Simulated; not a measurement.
# As8Si4, a composed functional +U: a self-consistent calculation at fixed positions

Program: an electronic-structure code (development build), plane waves with its own PAW datasets. The cell is a known structure type with other elements put in, at an estimated volume. It was generated, and needn't be a real material.

## Input

Lengths are in Å, energies in eV and positions fractional. Keys for the starting density, mixing and convergence are left out.

```yaml
crystal:
  lattice:
    - [5.901212, 0.0, 0.0]
    - [0.0, 5.901212, 0.0]
    - [0.0, 0.0, 5.901212]
  atoms:
    - { symbol: As, position: [0.39047, 0.39047, 0.39047] }
    - { symbol: As, position: [0.10953, 0.60953, 0.89047] }
    - { symbol: As, position: [0.89047, 0.10953, 0.60953] }
    - { symbol: As, position: [0.60953, 0.89047, 0.10953] }
    - { symbol: As, position: [0.60953, 0.60953, 0.60953] }
    - { symbol: As, position: [0.89047, 0.39047, 0.10953] }
    - { symbol: As, position: [0.10953, 0.89047, 0.39047] }
    - { symbol: As, position: [0.39047, 0.10953, 0.89047] }
    - { symbol: Si, position: [0.0, 0.0, 0.0] }
    - { symbol: Si, position: [0.5, 0.0, 0.5] }
    - { symbol: Si, position: [0.5, 0.5, 0.0] }
    - { symbol: Si, position: [0.0, 0.5, 0.5] }
kpoints:
  mp_grid: { grid: [3, 3, 3], shift: [0.5, 0.5, 0.5] }
magnetization:
  spin_polarized: false
scf:
  occupations: { method: fermi_dirac }
  lower_state_search: "off"
hamiltonian:
  pseudopotentials: { kind: paw }
  xc: { exchange: { rpbe: 0.25, b88: 0.75 }, correlation: pbe }
  hubbard:
    projectors: all-electron-ortho-atomic
    sites: [{ species: As, l: p, u_eff: 3.39 }]
basis:
  ecutwfc: 420
```

## Result

- Free energy: -41458.0422 eV per cell, -3454.8369 eV per atom (its zero depends on the PAW datasets)
- Energy extrapolated to zero smearing: -41457.9927 eV per cell
- Valence electrons: 136
- k-points at the start of the run: 4
- Spin: not polarised

Electrons near each atom are the smooth valence density's integral over a sphere (radii in Å: As 1.40, Si 1.40). The spheres may overlap, only waves up to 11 Å⁻¹ are summed, and the values aren't ionic charges.

| Atom | Electrons |
|---|---|
| As 1 | 14.42 |
| As 2 | 14.42 |
| As 3 | 14.42 |
| As 4 | 14.42 |
| As 5 | 14.42 |
| As 6 | 14.42 |
| As 7 | 14.42 |
| As 8 | 14.42 |
| Si 9 | 3.52 |
| Si 10 | 3.52 |
| Si 11 | 3.52 |
| Si 12 | 3.52 |

Eigenvalues of the Hubbard occupation matrices (for one spin):

- As 1 4p: 0.52 0.63 0.63
- As 2 4p: 0.52 0.63 0.63
- As 3 4p: 0.52 0.63 0.63
- As 4 4p: 0.52 0.63 0.63
- As 5 4p: 0.52 0.63 0.63
- As 6 4p: 0.52 0.63 0.63
- As 7 4p: 0.52 0.63 0.63
- As 8 4p: 0.52 0.63 0.63

Long-wave Fourier components of the smooth valence density, as its integral over the cell times exp(-iG·r), in electrons:

| h k l | d, Å | Re | Im |
|---|---|---|---|
| 1 1 1 | 3.407 | -34.3 | 0.00 |
| 1 1 -1 | 3.407 | -34.3 | 0.00 |
| 1 -1 1 | 3.407 | -34.3 | 0.00 |
| 1 -1 -1 | 3.407 | -34.3 | 0.00 |
| 0 0 2 | 2.951 | 19.4 | 0.00 |
| 0 2 0 | 2.951 | 19.4 | 0.00 |
| 2 0 0 | 2.951 | 19.4 | 0.00 |
| 0 2 1 | 2.639 | 45.9 | 0.00 |
| 0 2 -1 | 2.639 | -45.9 | 0.00 |
| 1 0 2 | 2.639 | 45.9 | 0.00 |
| 1 0 -2 | 2.639 | -45.9 | 0.00 |
| 2 1 0 | 2.639 | 45.9 | 0.00 |
| 2 -1 0 | 2.639 | -45.9 | 0.00 |
| 1 1 2 | 2.409 | -32.9 | 0.00 |

This state isn't known to be the ground state.
